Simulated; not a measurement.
# PaNa3F8, r2SCAN +U: a self-consistent calculation at fixed positions

Program: an electronic-structure code (development build), plane waves with its own PAW datasets. The cell is strained, with displaced atoms. It was generated, and needn't be a real material.

## Input

Lengths are in Å, energies in eV and positions fractional. Keys for the starting density, mixing and convergence are left out.

```yaml
crystal:
  lattice:
    - [-0.078193, 5.600721, 0.032671]
    - [5.604306, -0.078193, 0.017483]
    - [2.745629, 2.728698, -5.484122]
  atoms:
    - { symbol: Pa, position: [0.988293, 0.004752, 0.002291] }
    - { symbol: Na, position: [0.228213, 0.779224, 0.451405] }
    - { symbol: Na, position: [0.728193, 0.262422, 0.511104] }
    - { symbol: Na, position: [0.486999, 0.463108, 0.001734] }
    - { symbol: F, position: [0.345574, 0.294864, 0.802685] }
    - { symbol: F, position: [0.358242, 0.846732, 0.797149] }
    - { symbol: F, position: [0.889803, 0.901658, 0.721733] }
    - { symbol: F, position: [0.903448, 0.375775, 0.756473] }
    - { symbol: F, position: [0.667821, 0.128299, 0.248257] }
    - { symbol: F, position: [0.641152, 0.604641, 0.238989] }
    - { symbol: F, position: [0.06853, 0.603242, 0.272349] }
    - { symbol: F, position: [0.117946, 0.102429, 0.243992] }
kpoints:
  mp_grid: { grid: [4, 4, 3], shift: [0.0, 0.0, 0.5] }
magnetization:
  spin_polarized: false
scf:
  occupations: { method: fermi_dirac }
  lower_state_search: "off"
hamiltonian:
  pseudopotentials: { kind: paw }
  xc: r2scan
  hubbard:
    projectors: all-electron-ortho-atomic
    sites: [{ species: Pa, l: f, u_eff: 4.36 }]
basis:
  ecutwfc: 500
```

## Result

- Free energy: -24617.6201 eV per cell, -2051.4683 eV per atom (its zero depends on the PAW datasets)
- Energy extrapolated to zero smearing: -24617.6201 eV per cell
- Valence electrons: 96
- k-points at the start of the run: 26
- Spin: not polarised

Electrons near each atom are the smooth valence density's integral over a sphere (radii in Å: Pa 1.40, Na 1.40, F 0.96). The spheres may overlap, only waves up to 11 Å⁻¹ are summed, and the values aren't ionic charges.

| Atom | Electrons |
|---|---|
| Pa 1 | 9.34 |
| Na 2 | 8.41 |
| Na 3 | 8.40 |
| Na 4 | 8.30 |
| F 5 | 6.79 |
| F 6 | 6.71 |
| F 7 | 6.70 |
| F 8 | 6.73 |
| F 9 | 6.74 |
| F 10 | 6.71 |
| F 11 | 6.73 |
| F 12 | 6.76 |

Eigenvalues of the Hubbard occupation matrices (for one spin):

- Pa 1 5f: 0.04 0.05 0.05 0.07 0.07 0.07 0.15

Long-wave Fourier components of the smooth valence density, as its integral over the cell times exp(-iG·r), in electrons:

| h k l | d, Å | Re | Im |
|---|---|---|---|
| 0 0 1 | 5.509 | 4.22 | -2.74 |
| 1 0 0 | 5.015 | 6.50 | 1.02 |
| 0 1 0 | 5.007 | 3.35 | -4.42 |
| 0 1 1 | 4.981 | 3.48 | -0.70 |
| 1 0 1 | 4.968 | -0.78 | -4.49 |
| 1 -1 0 | 4.017 | -0.41 | -6.09 |
| 1 1 1 | 3.906 | -1.07 | -4.09 |
| 1 -1 -1 | 3.252 | 27.4 | 1.81 |
| 1 -1 1 | 3.240 | 22.6 | 3.41 |
| 1 1 0 | 3.206 | 23.8 | 0.37 |
| 1 1 2 | 3.167 | 25.2 | 4.72 |
| 1 0 -1 | 3.088 | -7.93 | -2.53 |
| 0 1 -1 | 3.081 | -5.82 | -5.16 |
| 0 1 2 | 3.062 | -6.29 | -2.29 |

This state isn't known to be the ground state.
